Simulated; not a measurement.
# MoKRb2F6, a composed functional: a self-consistent calculation at fixed positions

Program: an electronic-structure code (development build), plane waves with its own PAW datasets. The cell is a slab in vacuum. It was generated, and needn't be a real material.

## Input

Lengths are in Å, energies in eV and positions fractional. Keys for the starting density, mixing and convergence are left out.

```yaml
crystal:
  lattice:
    - [6.094497, 0.0, 0.0]
    - [-3.088106, 5.252845, 0.0]
    - [0.0, 0.0, 13.90152]
  atoms:
    - { symbol: Mo, position: [0.065618, 0.007359, 0.048683], spin: 2.0 }
    - { symbol: K, position: [0.734141, 0.31863, 0.228957] }
    - { symbol: Rb, position: [0.371227, 0.631917, 0.145636] }
    - { symbol: Rb, position: [0.023825, 0.983566, 0.299382] }
    - { symbol: F, position: [0.568933, 0.976733, 0.339135] }
    - { symbol: F, position: [0.899734, 0.148309, 0.115779] }
    - { symbol: F, position: [0.870385, 0.6641, 0.101164] }
    - { symbol: F, position: [0.520902, 0.451324, 0.313471] }
    - { symbol: F, position: [0.33107, 0.099681, 0.117323] }
    - { symbol: F, position: [0.091035, 0.462635, 0.323961] }
kpoints:
  mp_grid: { grid: [4, 4, 1], shift: [0.5, 0.5, 0.0] }
magnetization:
  spin_polarized: true
scf:
  occupations: { method: gaussian, width: 0.015 }
hamiltonian:
  pseudopotentials: { kind: paw }
  xc:
    exchange: { pbe: { weight: 1.0, kappa: 0.863, mu: 0.1019 } }
    correlation: { pbe: { weight: 1.0, beta: 0.0493 } }
basis:
  ecutwfc: 420
```

## Result

- Free energy: -17581.0472 eV per cell, -1758.1047 eV per atom (its zero depends on the PAW datasets)
- Energy extrapolated to zero smearing: -17581.0470 eV per cell
- Valence electrons: 83
- k-points at the start of the run: 8
- Spin: collinear
- Total spin moment of the cell: about 3.0 μB

Electrons near each atom are the smooth valence density's integral over a sphere (radii in Å: Mo 1.40, K 1.40, Rb 1.40, F 0.96). The spheres may overlap, only waves up to 11 Å⁻¹ are summed, and the values aren't ionic charges. The spin moments are the program's own, from other spheres that don't overlap.

| Atom | Electrons | Spin moment, μB |
|---|---|---|
| Mo 1 | 13.50 | 1.16 |
| K 2 | 8.12 | -0.01 |
| Rb 3 | 7.45 | 0.01 |
| Rb 4 | 7.45 | 0.00 |
| F 5 | 6.56 | -0.23 |
| F 6 | 6.74 | 0.07 |
| F 7 | 6.71 | 0.10 |
| F 8 | 6.61 | -0.15 |
| F 9 | 6.85 | 0.10 |
| F 10 | 6.58 | -0.20 |

Long-wave Fourier components of the smooth valence density, as its integral over the cell times exp(-iG·r), in electrons:

| h k l | d, Å | Re | Im |
|---|---|---|---|
| 0 0 1 | 13.902 | 22.5 | -59.7 |
| 0 0 2 | 6.951 | -14.2 | -15.0 |
| 1 -1 0 | 5.289 | 8.58 | -3.17 |
| 1 0 0 | 5.254 | 10.9 | -0.08 |
| 0 1 0 | 5.253 | 9.47 | -7.60 |
| 1 -1 1 | 4.944 | 11.3 | -8.65 |
| 1 -1 -1 | 4.944 | 11.4 | -6.73 |
| 1 0 1 | 4.915 | 15.7 | -6.08 |
| 1 0 -1 | 4.915 | 10.6 | -0.82 |
| 0 1 1 | 4.914 | 3.97 | -1.01 |
| 0 1 -1 | 4.914 | 18.2 | 0.99 |
| 0 0 3 | 4.634 | 12.3 | -14.2 |
| 1 -1 2 | 4.209 | 2.92 | -10.8 |
| 1 -1 -2 | 4.209 | 17.0 | 2.73 |

This state isn't known to be the ground state.
